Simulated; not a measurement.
# CuF6K2Li, r2SCAN +U: a self-consistent calculation at fixed positions

Program: an electronic-structure code (development build), plane waves with its own PAW datasets. The cell is a known structure type with other elements put in, at an estimated volume. It was generated, and needn't be a real material.

## Input

Lengths are in Å, energies in eV and positions fractional. Keys for the starting density, mixing and convergence are left out.

```yaml
crystal:
  lattice:
    - [0.0, 4.08098239, 4.08098239]
    - [4.08098239, 0.0, 4.08098239]
    - [4.08098239, 4.08098239, 0.0]
  atoms:
    - { symbol: Cu, position: [0.0, 0.0, 0.0], spin: 1.0 }
    - { symbol: F, position: [0.7707, 0.2293, 0.2293] }
    - { symbol: F, position: [0.2293, 0.7707, 0.2293] }
    - { symbol: F, position: [0.2293, 0.7707, 0.7707] }
    - { symbol: F, position: [0.7707, 0.2293, 0.7707] }
    - { symbol: F, position: [0.2293, 0.2293, 0.7707] }
    - { symbol: F, position: [0.7707, 0.7707, 0.2293] }
    - { symbol: K, position: [0.25, 0.25, 0.25] }
    - { symbol: K, position: [0.75, 0.75, 0.75] }
    - { symbol: Li, position: [0.5, 0.5, 0.5] }
kpoints:
  mp_grid: { grid: [4, 4, 4], shift: [0.0, 0.0, 0.0] }
magnetization:
  spin_polarized: true
scf:
  occupations: { method: fermi_dirac, width: 0.0956 }
  lower_state_search: "off"
hamiltonian:
  pseudopotentials: { kind: paw }
  xc: r2scan
  hubbard:
    projectors: all-electron-ortho-atomic
    sites: [{ species: Cu, l: d, u_eff: 2.62 }]
basis:
  ecutwfc: 500
```

## Result

- Free energy: -14787.7519 eV per cell, -1478.7752 eV per atom (its zero depends on the PAW datasets)
- Energy extrapolated to zero smearing: -14787.7519 eV per cell
- Valence electrons: 82
- k-points at the start of the run: 8
- Spin: collinear
- Total spin moment of the cell: about 2.0 μB

Electrons near each atom are the smooth valence density's integral over a sphere (radii in Å: Cu 1.40, F 0.96, K 1.40, Li 1.40). The spheres may overlap, only waves up to 11 Å⁻¹ are summed, and the values aren't ionic charges. The spin moments are the program's own, from other spheres that don't overlap.

| Atom | Electrons | Spin moment, μB |
|---|---|---|
| Cu 1 | 19.83 | 1.24 |
| F 2 | 6.73 | 0.12 |
| F 3 | 6.73 | 0.12 |
| F 4 | 6.73 | 0.12 |
| F 5 | 6.73 | 0.12 |
| F 6 | 6.73 | 0.12 |
| F 7 | 6.73 | 0.12 |
| K 8 | 7.81 | 0.00 |
| K 9 | 7.81 | 0.00 |
| Li 10 | 2.62 | 0.01 |

Eigenvalues of the Hubbard occupation matrices (spin up; spin down):

- Cu 1 3d: 0.99 0.99 0.99 0.99 0.99; 0.41 0.41 0.99 0.99 0.99

Long-wave Fourier components of the smooth valence density, as its integral over the cell times exp(-iG·r), in electrons:

| h k l | d, Å | Re | Im |
|---|---|---|---|
| 0 0 1 | 4.712 | 19.2 | 0.00 |
| 0 1 0 | 4.712 | 19.2 | 0.00 |
| 1 0 0 | 4.712 | 19.2 | 0.00 |
| 1 1 1 | 4.712 | 19.2 | 0.00 |
| 0 1 1 | 4.081 | 18.1 | 0.00 |
| 1 0 1 | 4.081 | 18.1 | 0.00 |
| 1 1 0 | 4.081 | 18.1 | 0.00 |
| 0 1 -1 | 2.886 | 15.3 | 0.00 |
| 1 0 -1 | 2.886 | 15.3 | 0.00 |
| 1 1 2 | 2.886 | 15.3 | 0.00 |
| 1 2 1 | 2.886 | 15.3 | 0.00 |
| 1 -1 0 | 2.886 | 15.3 | 0.00 |
| 2 1 1 | 2.886 | 15.3 | 0.00 |
| 0 1 2 | 2.461 | 10.0 | 0.00 |

This state isn't known to be the ground state.
